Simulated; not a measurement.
# Cs2PdCl4, r2SCAN with spin-orbit coupling: a self-consistent calculation at fixed positions

Program: an electronic-structure code (development build), plane waves with its own PAW datasets. The cell matches entry 1532216 of the Crystallography Open Database, at 1.005 times its volume per atom.

## Input

Lengths are in Å, energies in eV and positions fractional. Keys for the starting density, mixing and convergence are left out.

```yaml
crystal:
  lattice:
    - [7.428127, 0.0, 0.0]
    - [0.0, 7.428127, 0.0]
    - [0.0, 0.0, 4.686978]
  atoms:
    - { symbol: Cs, position: [0.0, 0.5, 0.5] }
    - { symbol: Cs, position: [0.5, 0.0, 0.5] }
    - { symbol: Pd, position: [0.0, 0.0, 0.0], spin: 1, spin_axis: [0.0, 0.0, 1.0] }
    - { symbol: Cl, position: [0.221, 0.221, 0.0] }
    - { symbol: Cl, position: [0.779, 0.221, 0.0] }
    - { symbol: Cl, position: [0.779, 0.779, 0.0] }
    - { symbol: Cl, position: [0.221, 0.779, 0.0] }
kpoints:
  mp_grid: { grid: [3, 3, 4], shift: [0.0, 0.0, 0.0] }
magnetization:
  noncollinear: true
  spin_orbit: true
scf:
  occupations: { method: fermi_dirac }
hamiltonian:
  pseudopotentials: { kind: paw_fr }
  xc: r2scan
basis:
  ecutwfc: 500
```

## Result

- Free energy: -22668.8632 eV per cell, -3238.4090 eV per atom (its zero depends on the PAW datasets)
- Energy extrapolated to zero smearing: -22668.8632 eV per cell
- Valence electrons: 64
- k-points at the start of the run: 9
- Spin: spinor wavefunctions, with every site's spin moment under 0.01 μB

Electrons near each atom are the smooth valence density's integral over a sphere (radii in Å: Cs 1.40, Pd 1.40, Cl 1.28). The spheres may overlap, only waves up to 11 Å⁻¹ are summed, and the values aren't ionic charges.

| Atom | Electrons |
|---|---|
| Cs 1 | 6.68 |
| Cs 2 | 6.68 |
| Pd 3 | 17.35 |
| Cl 4 | 6.25 |
| Cl 5 | 6.25 |
| Cl 6 | 6.25 |
| Cl 7 | 6.25 |

Long-wave Fourier components of the smooth valence density, as its integral over the cell times exp(-iG·r), in electrons:

| h k l | d, Å | Re | Im |
|---|---|---|---|
| 0 1 0 | 7.428 | 21.2 | 0.00 |
| 1 0 0 | 7.428 | 21.2 | 0.00 |
| 1 1 0 | 5.253 | 3.98 | 0.00 |
| 1 -1 0 | 5.253 | 3.98 | 0.00 |
| 0 0 1 | 4.687 | 25.3 | 0.00 |
| 0 1 1 | 3.964 | 17.1 | 0.00 |
| 0 1 -1 | 3.964 | 17.1 | 0.00 |
| 1 0 1 | 3.964 | 17.1 | 0.00 |
| 1 0 -1 | 3.964 | 17.1 | 0.00 |
| 0 2 0 | 3.714 | 4.93 | 0.00 |
| 2 0 0 | 3.714 | 4.93 | 0.00 |
| 1 1 1 | 3.497 | 21.2 | 0.00 |
| 1 1 -1 | 3.497 | 21.2 | 0.00 |
| 1 -1 1 | 3.497 | 21.2 | 0.00 |

This state isn't known to be the ground state.
